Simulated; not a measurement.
# Sb4Co4S4, PBE: a self-consistent calculation at fixed positions

Program: an electronic-structure code (development build), plane waves with its own PAW datasets. The cell is a crystal's, with a point defect. It was generated, and needn't be a real material.

## Input

Lengths are in Å, energies in eV and positions fractional. Keys for the starting density, mixing and convergence are left out.

```yaml
crystal:
  lattice:
    - [6.04237, 0.086336, 0.051456]
    - [0.085046, 5.931192, 0.043922]
    - [2.323882, 0.073827, 5.660199]
  atoms:
    - { symbol: Sb, position: [0.687039, 0.024278, 0.330033] }
    - { symbol: Co, position: [0.309658, 0.486703, 0.20244], spin: 3.0 }
    - { symbol: Co, position: [0.27394, 0.016156, 0.703364], spin: 3.0 }
    - { symbol: Co, position: [0.721297, 0.523134, 0.840289], spin: 3.0 }
    - { symbol: Co, position: [0.128349, 0.157374, 0.141525], spin: 3.0 }
    - { symbol: Sb, position: [0.869304, 0.637733, 0.36042] }
    - { symbol: Sb, position: [0.85396, 0.868171, 0.85367] }
    - { symbol: Sb, position: [0.168362, 0.374728, 0.61323] }
    - { symbol: S, position: [0.666653, 0.152418, 0.648733] }
    - { symbol: S, position: [0.360565, 0.647149, 0.845886] }
    - { symbol: S, position: [0.353857, 0.824157, 0.379604] }
    - { symbol: S, position: [0.629135, 0.336529, 0.211795] }
kpoints:
  mp_grid: { grid: [3, 3, 3], shift: [0.5, 0.5, 0.5] }
magnetization:
  spin_polarized: true
scf:
  occupations: { method: fermi_dirac }
hamiltonian:
  pseudopotentials: { kind: paw }
  xc: pbe
total_charge: -1
basis:
  ecutwfc: 420
```

## Result

- Free energy: -50028.9859 eV per cell, -4169.0822 eV per atom (its zero depends on the PAW datasets)
- Energy extrapolated to zero smearing: -50028.8342 eV per cell
- Valence electrons: 153
- k-points at the start of the run: 14
- Spin: collinear
- Total spin moment of the cell: about 2.5 μB

Electrons near each atom are the smooth valence density's integral over a sphere (radii in Å: Sb 1.40, Co 1.39, S 1.32). The spheres may overlap, only waves up to 11 Å⁻¹ are summed, and the values aren't ionic charges. The spin moments are the program's own, from other spheres that don't overlap.

| Atom | Electrons | Spin moment, μB |
|---|---|---|
| Sb 1 | 14.36 | 0.00 |
| Co 2 | 17.37 | 0.34 |
| Co 3 | 17.28 | 0.14 |
| Co 4 | 17.14 | 0.17 |
| Co 5 | 16.31 | 1.71 |
| Sb 6 | 13.28 | 0.00 |
| Sb 7 | 13.40 | 0.00 |
| Sb 8 | 13.32 | -0.01 |
| S 9 | 5.80 | 0.00 |
| S 10 | 5.43 | 0.02 |
| S 11 | 5.66 | 0.02 |
| S 12 | 6.01 | 0.01 |

Long-wave Fourier components of the smooth valence density, as its integral over the cell times exp(-iG·r), in electrons:

| h k l | d, Å | Re | Im |
|---|---|---|---|
| 0 1 0 | 5.929 | -3.42 | -5.42 |
| 0 0 1 | 5.640 | -0.23 | -1.48 |
| 1 0 0 | 5.569 | 5.96 | -5.82 |
| 1 0 1 | 5.063 | -1.91 | 4.10 |
| 0 1 1 | 4.116 | -13.7 | 6.94 |
| 1 1 0 | 4.102 | -17.4 | -3.07 |
| 0 1 -1 | 4.057 | 2.37 | -6.45 |
| 1 -1 0 | 4.018 | 24.2 | -1.46 |
| 1 1 1 | 3.912 | 38.5 | -11.3 |
| 1 -1 1 | 3.791 | 48.1 | -1.56 |
| 1 0 -1 | 3.364 | 6.70 | 2.69 |
| 1 0 2 | 3.034 | -47.6 | 2.41 |
| 2 0 1 | 3.000 | -2.42 | -12.2 |
| 0 2 0 | 2.965 | 33.6 | -9.95 |

This state isn't known to be the ground state.
